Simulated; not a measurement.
# LuB2Co3, a composed functional: a self-consistent calculation at fixed positions

Program: an electronic-structure code (development build), plane waves with its own PAW datasets. The cell is strained, with displaced atoms. It was generated, and needn't be a real material.

## Input

Lengths are in Å, energies in eV and positions fractional. Keys for the starting density, mixing and convergence are left out.

```yaml
crystal:
  lattice:
    - [5.006645, -0.026157, -0.012625]
    - [-2.525975, 4.172313, 0.131766]
    - [-0.007727, 0.088658, 3.098055]
  atoms:
    - { symbol: Lu, position: [0.055009, 0.053852, 0.968198] }
    - { symbol: B, position: [0.346588, 0.68501, 0.96979] }
    - { symbol: B, position: [0.70201, 0.364485, 0.953489] }
    - { symbol: Co, position: [0.494829, 0.994485, 0.509486] }
    - { symbol: Co, position: [0.492663, 0.503198, 0.471985] }
    - { symbol: Co, position: [0.083535, 0.527648, 0.441147] }
kpoints:
  mp_grid: { grid: [3, 3, 4], shift: [0, 0, 0] }
magnetization:
  spin_polarized: false
scf:
  occupations: { method: fermi_dirac }
hamiltonian:
  pseudopotentials: { kind: paw }
  xc: { preset: r2scan0, exx: 0.246 }
basis:
  ecutwfc: 500
```

## Result

The hybrid ran on the mesh above. Its free energy and density were then corrected to a 4×4×6 mesh, by adding the change that an r2SCAN run showed between the two meshes.

- Free energy: -30436.5131 eV per cell, -5072.7522 eV per atom (its zero depends on the PAW datasets)
- Valence electrons: 82
- k-points at the start of the run: 19
- Spin: not polarised

Electrons near each atom are the smooth valence density's integral over a sphere (radii in Å: Lu 1.40, B 1.15, Co 1.39). The spheres may overlap, only waves up to 11 Å⁻¹ are summed, and the values aren't ionic charges.

| Atom | Electrons |
|---|---|
| Lu 1 | 23.09 |
| B 2 | 3.45 |
| B 3 | 2.76 |
| Co 4 | 17.66 |
| Co 5 | 17.67 |
| Co 6 | 17.94 |

Long-wave Fourier components of the smooth valence density, as its integral over the cell times exp(-iG·r), in electrons:

| h k l | d, Å | Re | Im |
|---|---|---|---|
| 1 -1 0 | 4.308 | 4.44 | 5.90 |
| 1 0 0 | 4.268 | 0.77 | -15.1 |
| 0 1 0 | 4.154 | 2.59 | -3.06 |
| 0 0 1 | 3.094 | -17.6 | -1.97 |
| 1 -1 -1 | 2.555 | 22.7 | -8.58 |
| 0 1 1 | 2.554 | 25.6 | 2.24 |
| 1 0 1 | 2.537 | 25.7 | 1.61 |
| 2 -1 0 | 2.503 | 8.95 | 2.33 |
| 1 0 -1 | 2.474 | 27.7 | 0.90 |
| 1 -1 1 | 2.473 | 25.6 | -0.51 |
| 1 -2 0 | 2.434 | 4.45 | 2.65 |
| 0 1 -1 | 2.414 | 21.2 | -16.2 |
| 1 1 0 | 2.413 | 4.56 | -3.14 |
| 2 -2 0 | 2.154 | 41.0 | -5.60 |

This state isn't known to be the ground state.
